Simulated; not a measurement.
# S8As2Cu6, r2SCAN: a self-consistent calculation at fixed positions

Program: an electronic-structure code (development build), plane waves with its own PAW datasets. The cell is a known structure type with other elements put in, at an estimated volume. It was generated, and needn't be a real material.

## Input

Lengths are in Å, energies in eV and positions fractional. Keys for the starting density, mixing and convergence are left out.

```yaml
crystal:
  lattice:
    - [7.323058, 0.0, 0.0]
    - [0.0, 6.342521, 0.0]
    - [0.0, 0.0, 6.076661]
  atoms:
    - { symbol: S, position: [0.5, 0.68351, 0.64934] }
    - { symbol: S, position: [0.0, 0.31649, 0.14934] }
    - { symbol: As, position: [0.5, 0.67577, 0.00079] }
    - { symbol: As, position: [0.0, 0.32423, 0.50079] }
    - { symbol: S, position: [0.5, 0.36266, 0.12443] }
    - { symbol: S, position: [0.0, 0.63734, 0.62443] }
    - { symbol: Cu, position: [0.25567, 0.18008, 0.98917] }
    - { symbol: Cu, position: [0.24433, 0.81992, 0.48917] }
    - { symbol: Cu, position: [0.74433, 0.18008, 0.98917] }
    - { symbol: Cu, position: [0.75567, 0.81992, 0.48917] }
    - { symbol: S, position: [0.23839, 0.16421, 0.61509] }
    - { symbol: S, position: [0.26161, 0.83579, 0.11509] }
    - { symbol: S, position: [0.76161, 0.16421, 0.61509] }
    - { symbol: S, position: [0.73839, 0.83579, 0.11509] }
    - { symbol: Cu, position: [0.5, 0.35175, 0.50364] }
    - { symbol: Cu, position: [0.0, 0.64825, 0.00364] }
kpoints:
  mp_grid: { grid: [3, 3, 3], shift: [0.5, 0.0, 0.0] }
magnetization:
  spin_polarized: false
scf:
  occupations: { method: fermi_dirac }
  lower_state_search: "off"
hamiltonian:
  pseudopotentials: { kind: paw }
  xc: r2scan
basis:
  ecutwfc: 500
```

## Result

- Free energy: -56767.0029 eV per cell, -3547.9377 eV per atom (its zero depends on the PAW datasets)
- Energy extrapolated to zero smearing: -56767.0022 eV per cell
- Valence electrons: 192
- k-points at the start of the run: 8
- Spin: not polarised

Electrons near each atom are the smooth valence density's integral over a sphere (radii in Å: S 1.32, As 1.40, Cu 1.40). The spheres may overlap, only waves up to 11 Å⁻¹ are summed, and the values aren't ionic charges.

| Atom | Electrons |
|---|---|
| S 1 | 5.64 |
| S 2 | 5.64 |
| As 3 | 14.89 |
| As 4 | 14.89 |
| S 5 | 5.62 |
| S 6 | 5.62 |
| Cu 7 | 18.81 |
| Cu 8 | 18.81 |
| Cu 9 | 18.81 |
| Cu 10 | 18.81 |
| S 11 | 5.59 |
| S 12 | 5.59 |
| S 13 | 5.59 |
| S 14 | 5.59 |
| Cu 15 | 18.71 |
| Cu 16 | 18.71 |

Long-wave Fourier components of the smooth valence density, as its integral over the cell times exp(-iG·r), in electrons:

| h k l | d, Å | Re | Im |
|---|---|---|---|
| 0 1 0 | 6.343 | -3.32 | 0.00 |
| 1 1 0 | 4.794 | 0.00 | 4.83 |
| 1 -1 0 | 4.794 | 0.00 | -4.83 |
| 1 0 1 | 4.676 | 4.80 | -0.85 |
| 1 0 -1 | 4.676 | 4.80 | 0.85 |
| 0 1 1 | 4.388 | 3.63 | -10.2 |
| 0 1 -1 | 4.388 | -3.63 | -10.2 |
| 1 1 1 | 3.764 | -8.65 | -0.18 |
| 1 1 -1 | 3.764 | -8.65 | 0.18 |
| 1 -1 1 | 3.764 | -8.65 | -0.18 |
| 1 -1 -1 | 3.764 | -8.65 | 0.18 |
| 2 0 0 | 3.662 | -9.24 | 0.00 |
| 0 2 0 | 3.171 | -69.0 | 0.00 |
| 2 1 0 | 3.171 | -64.2 | 0.00 |

This state isn't known to be the ground state.
